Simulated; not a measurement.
# Cl4Se4Mn2, PBE with on-site exact exchange: a self-consistent calculation at fixed positions

Program: an electronic-structure code (development build), plane waves with its own PAW datasets. The cell is a known structure type with other elements put in, at an estimated volume. It was generated, and needn't be a real material.

## Input

Lengths are in Å, energies in eV and positions fractional. Keys for the starting density, mixing and convergence are left out.

```yaml
crystal:
  lattice:
    - [6.23901769, 0.0, 0.0]
    - [-3.11526389, 5.61777839, 0.0]
    - [-2.59726847, 1.75630781, 6.40818788]
  atoms:
    - { symbol: Cl, position: [0.5747, 0.3522, 0.2157] }
    - { symbol: Cl, position: [0.4253, 0.6478, 0.7843] }
    - { symbol: Se, position: [0.9165, 0.1049, 0.6679] }
    - { symbol: Se, position: [0.0835, 0.8951, 0.3321] }
    - { symbol: Cl, position: [0.1603, 0.5113, 0.2164] }
    - { symbol: Cl, position: [0.8397, 0.4887, 0.7836] }
    - { symbol: Se, position: [0.2673, 0.0465, 0.8542] }
    - { symbol: Se, position: [0.7327, 0.9535, 0.1458] }
    - { symbol: Mn, position: [0.129, 0.2601, 0.9997] }
    - { symbol: Mn, position: [0.871, 0.7399, 0.0003] }
kpoints:
  mp_grid: { grid: [4, 4, 3], shift: [0.5, 0.5, 0.0] }
magnetization:
  spin_polarized: true
scf:
  occupations: { method: gaussian, width: 0.0283 }
hamiltonian:
  pseudopotentials: { kind: paw }
  xc: pbe
  hubbard:
    projectors: all-electron-ortho-atomic
    sites: [{ species: Mn, l: d, exx: { coeff: 0.32 } }]
basis:
  ecutwfc: 420
```

## Result

- Free energy: -33979.5608 eV per cell, -3397.9561 eV per atom (its zero depends on the PAW datasets)
- Energy extrapolated to zero smearing: -33979.5608 eV per cell
- Valence electrons: 122
- k-points at the start of the run: 24
- Spin: collinear
- Total spin moment of the cell: about 6.0 μB

Electrons near each atom are the smooth valence density's integral over a sphere (radii in Å: Cl 1.28, Se 1.40, Mn 1.40). The spheres may overlap, only waves up to 11 Å⁻¹ are summed, and the values aren't ionic charges. The spin moments are the program's own, from other spheres that don't overlap.

| Atom | Electrons | Spin moment, μB |
|---|---|---|
| Cl 1 | 6.23 | -0.10 |
| Cl 2 | 6.23 | -0.10 |
| Se 3 | 15.01 | -0.31 |
| Se 4 | 15.01 | -0.31 |
| Cl 5 | 6.23 | -0.10 |
| Cl 6 | 6.23 | -0.10 |
| Se 7 | 15.05 | -0.31 |
| Se 8 | 15.05 | -0.31 |
| Mn 9 | 14.17 | 4.20 |
| Mn 10 | 14.17 | 4.20 |

Long-wave Fourier components of the smooth valence density, as its integral over the cell times exp(-iG·r), in electrons:

| h k l | d, Å | Re | Im |
|---|---|---|---|
| 0 0 1 | 6.408 | 35.4 | 0.00 |
| 0 1 0 | 5.418 | 28.6 | 0.00 |
| 1 0 0 | 5.327 | 34.7 | 0.00 |
| 1 -1 -1 | 5.125 | 17.0 | 0.00 |
| 1 -1 0 | 4.902 | 27.8 | 0.00 |
| 0 1 1 | 4.812 | 12.8 | 0.00 |
| 1 0 -1 | 4.617 | -2.05 | 0.00 |
| 1 0 1 | 3.720 | 8.40 | 0.00 |
| 0 1 -1 | 3.685 | -11.7 | 0.00 |
| 1 -1 -2 | 3.466 | -27.5 | 0.00 |
| 1 -1 1 | 3.264 | 10.3 | 0.00 |
| 1 1 0 | 3.211 | 0.72 | 0.00 |
| 1 -2 -1 | 3.205 | -1.55 | 0.00 |
| 0 0 2 | 3.204 | -10.2 | 0.00 |

This state isn't known to be the ground state.
